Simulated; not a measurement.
# NiAlF5, r2SCAN +U: a self-consistent calculation at fixed positions

Program: an electronic-structure code (development build), plane waves with its own PAW datasets. The cell is a known structure type with other elements put in, then strained and with its atoms displaced. It was generated, and needn't be a real material.

## Input

Lengths are in Å, energies in eV and positions fractional. Keys for the starting density, mixing and convergence are left out.

```yaml
crystal:
  lattice:
    - [0.019458, 0.026156, 3.392101]
    - [3.70271, -3.067255, 1.693407]
    - [3.506389, 2.857319, -1.653491]
  atoms:
    - { symbol: Ni, position: [0.904092, 0.044178, 0.967756] }
    - { symbol: Al, position: [0.970784, 0.516971, 0.488038] }
    - { symbol: F, position: [0.938605, 0.743767, 0.735302] }
    - { symbol: F, position: [0.002499, 0.242169, 0.256828] }
    - { symbol: F, position: [0.515222, 0.495846, 0.544928] }
    - { symbol: F, position: [0.628621, 0.806769, 0.187812] }
    - { symbol: F, position: [0.304726, 0.214328, 0.809747] }
kpoints:
  mp_grid: { grid: [6, 4, 4], shift: [0.0, 0.5, 0.5] }
magnetization:
  spin_polarized: true
scf:
  occupations: { method: fermi_dirac }
hamiltonian:
  pseudopotentials: { kind: paw }
  xc: r2scan
  hubbard:
    projectors: atomic
    sites: [{ species: Ni, l: d, u: 6.91, j: 0.48 }]
basis:
  ecutwfc: 500
```

## Result

- Free energy: -10440.0226 eV per cell, -1491.4318 eV per atom (its zero depends on the PAW datasets)
- Energy extrapolated to zero smearing: -10440.0226 eV per cell
- Valence electrons: 56
- k-points at the start of the run: 48
- Spin: collinear
- Total spin moment of the cell: about 2.0 μB

Electrons near each atom are the smooth valence density's integral over a sphere (radii in Å: Ni 1.38, Al 1.40, F 0.96). The spheres may overlap, only waves up to 11 Å⁻¹ are summed, and the values aren't ionic charges. The spin moments are the program's own, from other spheres that don't overlap.

| Atom | Electrons | Spin moment, μB |
|---|---|---|
| Ni 1 | 18.04 | 1.72 |
| Al 2 | 5.52 | 0.00 |
| F 3 | 6.87 | 0.01 |
| F 4 | 6.87 | 0.02 |
| F 5 | 6.93 | 0.00 |
| F 6 | 6.83 | 0.03 |
| F 7 | 6.90 | 0.04 |

Eigenvalues of the Hubbard occupation matrices (spin up; spin down):

- Ni 1 3d: 0.99 1.00 1.00 1.00 1.00; 0.08 0.15 1.00 1.00 1.00

Long-wave Fourier components of the smooth valence density, as its integral over the cell times exp(-iG·r), in electrons:

| h k l | d, Å | Re | Im |
|---|---|---|---|
| 0 1 0 | 4.721 | 11.0 | -4.48 |
| 0 0 1 | 4.456 | 11.6 | 4.79 |
| 0 1 1 | 3.600 | 20.6 | -4.15 |
| 1 1 0 | 3.082 | 5.12 | 1.87 |
| 1 0 -1 | 3.054 | 8.14 | 4.24 |
| 0 1 -1 | 2.971 | 19.8 | -3.71 |
| 1 0 0 | 2.966 | 10.8 | 8.94 |
| 1 1 -1 | 2.926 | 17.5 | 2.49 |
| 0 2 0 | 2.361 | -2.44 | -5.82 |
| 1 2 0 | 2.315 | -1.95 | -1.74 |
| 1 -1 -1 | 2.311 | -8.59 | 4.47 |
| 0 2 1 | 2.272 | 8.61 | -3.10 |
| 1 1 1 | 2.268 | -8.26 | 4.33 |
| 1 0 -2 | 2.228 | -3.55 | -1.31 |

This state isn't known to be the ground state.
